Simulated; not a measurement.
# Sb2Na2Ti2O, r2SCAN: a self-consistent calculation at fixed positions

Program: an electronic-structure code (development build), plane waves with its own PAW datasets. The cell is strained, with displaced atoms. It was generated, and needn't be a real material.

## Input

Lengths are in Å, energies in eV and positions fractional. Keys for the starting density, mixing and convergence are left out.

```yaml
crystal:
  lattice:
    - [1.6e-05, 4.125364, -0.000691]
    - [4.19125, 1.6e-05, -0.002695]
    - [2.101007, 2.064068, -8.327445]
  atoms:
    - { symbol: Sb, position: [0.09087, 0.095003, 0.765381] }
    - { symbol: Sb, position: [0.901105, 0.898862, 0.251931] }
    - { symbol: Na, position: [0.306239, 0.366244, 0.350573] }
    - { symbol: Na, position: [0.696086, 0.701326, 0.633667] }
    - { symbol: Ti, position: [0.514048, 0.002781, 0.00109] }
    - { symbol: Ti, position: [0.013964, 0.50596, 0.016709] }
    - { symbol: O, position: [0.454371, 0.530663, 0.00071] }
kpoints:
  mp_grid: { grid: [5, 5, 2], shift: [0.0, 0.5, 0.5] }
magnetization:
  spin_polarized: false
scf:
  occupations: { method: fermi_dirac }
  lower_state_search: "off"
hamiltonian:
  pseudopotentials: { kind: paw }
  xc: r2scan
basis:
  ecutwfc: 500
```

## Result

- Free energy: -21558.2517 eV per cell, -3079.7502 eV per atom (its zero depends on the PAW datasets)
- Energy extrapolated to zero smearing: -21558.1936 eV per cell
- Valence electrons: 78
- k-points at the start of the run: 25
- Spin: not polarised

Electrons near each atom are the smooth valence density's integral over a sphere (radii in Å: Sb 1.40, Na 1.40, Ti 1.40, O 0.95). The spheres may overlap, only waves up to 11 Å⁻¹ are summed, and the values aren't ionic charges.

| Atom | Electrons |
|---|---|
| Sb 1 | 13.30 |
| Sb 2 | 13.32 |
| Na 3 | 8.32 |
| Na 4 | 8.28 |
| Ti 5 | 11.01 |
| Ti 6 | 11.35 |
| O 7 | 5.81 |

Long-wave Fourier components of the smooth valence density, as its integral over the cell times exp(-iG·r), in electrons:

| h k l | d, Å | Re | Im |
|---|---|---|---|
| 0 0 1 | 8.326 | 18.4 | -1.85 |
| 0 0 2 | 4.163 | -2.47 | 0.09 |
| 0 1 1 | 4.066 | 3.35 | 2.45 |
| 0 1 0 | 4.063 | 5.94 | 3.06 |
| 1 0 1 | 4.005 | 0.51 | -2.99 |
| 1 0 0 | 4.004 | 8.36 | -0.93 |
| 0 1 2 | 3.347 | -6.08 | 2.48 |
| 0 1 -1 | 3.343 | -1.93 | -4.03 |
| 1 0 2 | 3.312 | -6.16 | -0.31 |
| 1 0 -1 | 3.311 | -1.53 | -2.12 |
| 1 1 1 | 2.940 | 20.0 | 0.47 |
| 1 -1 0 | 2.940 | 19.9 | 5.69 |
| 0 0 3 | 2.775 | 26.8 | -0.26 |
| 1 1 2 | 2.773 | -21.2 | 4.68 |

This state isn't known to be the ground state.
